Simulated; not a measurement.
# V2As2, PBE +U: a self-consistent calculation at fixed positions

Program: an electronic-structure code (development build), plane waves with its own PAW datasets. The cell is a known structure type with other elements put in, at an estimated volume. It was generated, and needn't be a real material.

## Input

Lengths are in Å, energies in eV and positions fractional. Keys for the starting density, mixing and convergence are left out.

```yaml
crystal:
  lattice:
    - [5.11291643, 2.55645822, 2.55645822]
    - [2.55645822, 5.11291643, 2.55645822]
    - [2.55645822, 2.55645822, 5.11291643]
  atoms:
    - { symbol: V, position: [0.0, 0.0, 0.0], spin: 2.0 }
    - { symbol: V, position: [0.5, 0.5, 0.5], spin: -2.0 }
    - { symbol: As, position: [0.25, 0.25, 0.25] }
    - { symbol: As, position: [0.75, 0.75, 0.75] }
kpoints:
  mp_grid: { grid: [6, 6, 6], shift: [0.5, 0.5, 0.5] }
magnetization:
  spin_polarized: true
scf:
  occupations: { method: fermi_dirac, width: 0.0132 }
hamiltonian:
  pseudopotentials: { kind: paw }
  xc: pbe
  hubbard:
    projectors: all-electron-ortho-atomic
    sites: [{ species: V, l: d, u_eff: 2.37 }]
basis:
  ecutwfc: 420
```

## Result

- Free energy: -15533.9298 eV per cell, -3883.4825 eV per atom (its zero depends on the PAW datasets)
- Energy extrapolated to zero smearing: -15533.9296 eV per cell
- Valence electrons: 56
- k-points at the start of the run: 108 (the crystal's symmetry wasn't imposed)
- Spin: collinear
- Total spin moment of the cell: about 0.0 μB

Electrons near each atom are the smooth valence density's integral over a sphere (radii in Å: V 1.40, As 1.40). The spheres may overlap, only waves up to 11 Å⁻¹ are summed, and the values aren't ionic charges. The spin moments are the program's own, from other spheres that don't overlap.

| Atom | Electrons | Spin moment, μB |
|---|---|---|
| V 1 | 12.18 | 2.00 |
| V 2 | 12.18 | -2.00 |
| As 3 | 14.40 | 0.00 |
| As 4 | 14.40 | 0.00 |

Long-wave Fourier components of the smooth valence density, as the integral over the cell of the density times exp(-iG·r), in electrons:

| h k l | d, Å | Re | Im |
|---|---|---|---|
| 2 2 2 | 2.952 | -3.50 | 0.00 |
| 0 1 1 | 2.952 | -3.52 | 0.00 |
| 1 0 1 | 2.952 | -3.49 | 0.00 |
| 1 1 0 | 2.952 | -3.49 | 0.00 |
| 1 2 1 | 2.557 | 32.6 | 0.00 |
| 1 1 2 | 2.557 | 32.6 | 0.00 |
| 2 1 1 | 2.557 | 32.4 | 0.00 |
| 2 3 3 | 1.808 | 23.0 | 0.00 |
| 3 3 2 | 1.808 | 22.8 | 0.00 |
| 3 2 3 | 1.808 | 22.8 | 0.00 |
| 0 1 -1 | 1.808 | 23.0 | 0.00 |
| 1 -1 0 | 1.808 | 23.0 | 0.00 |
| 1 0 -1 | 1.808 | 23.0 | 0.00 |
| 3 4 3 | 1.542 | -2.43 | 0.00 |

This state isn't known to be the ground state.
